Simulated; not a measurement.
# CoSe4GeCu2, a composed functional: a self-consistent calculation at fixed positions

Program: an electronic-structure code (development build), plane waves with its own PAW datasets. The cell is a known structure type with other elements put in, at an estimated volume. It was generated, and needn't be a real material.

## Input

Lengths are in Å, energies in eV and positions fractional. Keys for the starting density, mixing and convergence are left out.

```yaml
crystal:
  lattice:
    - [0.0, 5.641621, 0.0]
    - [5.641621, 0.0, 0.0]
    - [2.82081, 2.82081, -5.631368]
  atoms:
    - { symbol: Co, position: [0.0, 0.0, 0.0] }
    - { symbol: Se, position: [0.3702, 0.3702, 0.7384] }
    - { symbol: Se, position: [0.6298, 0.1086, 0.2616] }
    - { symbol: Se, position: [0.8914, 0.8914, 0.7384] }
    - { symbol: Se, position: [0.1086, 0.6298, 0.2616] }
    - { symbol: Ge, position: [0.5, 0.5, 0.0] }
    - { symbol: Cu, position: [0.75, 0.25, 0.5] }
    - { symbol: Cu, position: [0.25, 0.75, 0.5] }
kpoints:
  mp_grid: { grid: [4, 4, 3], shift: [0.5, 0.5, 0.5] }
magnetization:
  spin_polarized: false
scf:
  occupations: { method: fermi_dirac }
  lower_state_search: "off"
hamiltonian:
  pseudopotentials: { kind: paw }
  xc: { exchange: rpw86, correlation: lda }
basis:
  ecutwfc: 420
```

## Result

- Free energy: -45080.3831 eV per cell, -5635.0479 eV per atom (its zero depends on the PAW datasets)
- Energy extrapolated to zero smearing: -45080.2649 eV per cell
- Valence electrons: 133
- k-points at the start of the run: 16
- Spin: not polarised

Electrons near each atom are the smooth valence density's integral over a sphere (radii in Å: Co 1.39, Se 1.40, Ge 1.40, Cu 1.40). The spheres may overlap, only waves up to 11 Å⁻¹ are summed, and the values aren't ionic charges.

| Atom | Electrons |
|---|---|
| Co 1 | 16.47 |
| Se 2 | 15.11 |
| Se 3 | 15.11 |
| Se 4 | 15.11 |
| Se 5 | 15.11 |
| Ge 6 | 12.73 |
| Cu 7 | 18.58 |
| Cu 8 | 18.58 |

Long-wave Fourier components of the smooth valence density, as its integral over the cell times exp(-iG·r), in electrons:

| h k l | d, Å | Re | Im |
|---|---|---|---|
| 0 0 1 | 5.631 | -11.3 | 0.00 |
| 0 1 0 | 5.044 | 5.71 | 0.00 |
| 0 1 1 | 5.044 | 5.71 | 0.00 |
| 1 0 0 | 5.044 | 5.71 | 0.00 |
| 1 0 1 | 5.044 | 5.71 | 0.00 |
| 1 -1 0 | 3.989 | -7.05 | 0.00 |
| 1 1 1 | 3.989 | -7.05 | 0.00 |
| 1 -1 1 | 3.255 | 53.3 | 45.5 |
| 1 -1 -1 | 3.255 | 53.3 | -45.5 |
| 1 1 0 | 3.255 | 53.3 | 45.5 |
| 1 1 2 | 3.255 | 53.3 | -45.5 |
| 0 1 2 | 3.126 | 0.75 | 0.00 |
| 1 0 2 | 3.126 | 0.75 | 0.00 |
| 0 1 -1 | 3.126 | 0.75 | 0.00 |

This state isn't known to be the ground state.
